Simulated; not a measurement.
# Pr3In3Cl3, a composed functional: a self-consistent calculation at fixed positions

Program: an electronic-structure code (development build), plane waves with its own PAW datasets. The cell is a known structure type with other elements put in, then strained and with its atoms displaced. It was generated, and needn't be a real material.

## Input

Lengths are in Å, energies in eV and positions fractional. Keys for the starting density, mixing and convergence are left out.

```yaml
crystal:
  lattice:
    - [4.081191, 7.173042, -0.048343]
    - [-4.057006, 7.159079, -0.068625]
    - [0.012529, -0.041718, 5.092632]
  atoms:
    - { symbol: Pr, position: [0.519046, 0.4551, 0.009938] }
    - { symbol: Pr, position: [0.404112, 0.009437, 0.017743] }
    - { symbol: Pr, position: [0.990908, 0.598647, 0.972633] }
    - { symbol: In, position: [0.977397, 0.007313, 0.955848] }
    - { symbol: Cl, position: [0.226989, 0.796032, 0.50066] }
    - { symbol: Cl, position: [0.740698, 0.975051, 0.415094] }
    - { symbol: Cl, position: [0.960933, 0.261878, 0.481092] }
    - { symbol: In, position: [0.31921, 0.383053, 0.435745] }
    - { symbol: In, position: [0.655322, 0.635522, 0.514876] }
kpoints:
  mp_grid: { grid: [3, 3, 4], shift: [0.5, 0.5, 0.0] }
magnetization:
  spin_polarized: false
scf:
  occupations: { method: fermi_dirac }
  lower_state_search: standard
hamiltonian:
  pseudopotentials: { kind: paw }
  xc: { exchange: r2scan, correlation: pbesol }
basis:
  ecutwfc: 500
```

## Result

- Free energy: -40999.0446 eV per cell, -4555.4494 eV per atom (its zero depends on the PAW datasets)
- Energy extrapolated to zero smearing: -40998.4419 eV per cell
- Valence electrons: 99
- k-points at the start of the run: 19
- Spin: not polarised

Electrons near each atom are the smooth valence density's integral over a sphere (radii in Å: Pr 1.40, In 1.40, Cl 1.28). The spheres may overlap, only waves up to 11 Å⁻¹ are summed, and the values aren't ionic charges.

| Atom | Electrons |
|---|---|
| Pr 1 | 10.36 |
| Pr 2 | 10.30 |
| Pr 3 | 10.33 |
| In 4 | 11.31 |
| Cl 5 | 6.19 |
| Cl 6 | 6.17 |
| Cl 7 | 6.18 |
| In 8 | 11.47 |
| In 9 | 11.38 |

Long-wave Fourier components of the smooth valence density, as its integral over the cell times exp(-iG·r), in electrons:

| h k l | d, Å | Re | Im |
|---|---|---|---|
| 1 1 0 | 7.165 | 3.43 | 2.07 |
| 1 0 0 | 7.087 | -2.21 | -1.92 |
| 0 1 0 | 7.066 | -5.72 | 3.70 |
| 0 0 1 | 5.092 | 1.49 | -3.84 |
| 1 1 -1 | 4.183 | -1.43 | 1.39 |
| 0 1 -1 | 4.156 | 14.7 | -1.05 |
| 1 0 -1 | 4.143 | 8.58 | -8.14 |
| 1 0 1 | 4.128 | 3.84 | 3.51 |
| 2 1 0 | 4.126 | 13.5 | 4.05 |
| 1 1 1 | 4.119 | 8.56 | 7.39 |
| 1 2 0 | 4.113 | 10.7 | -6.01 |
| 0 1 1 | 4.107 | 6.24 | 0.69 |
| 1 -1 0 | 4.069 | 17.2 | -0.86 |
| 2 2 0 | 3.583 | 2.30 | -1.52 |

This state isn't known to be the ground state.
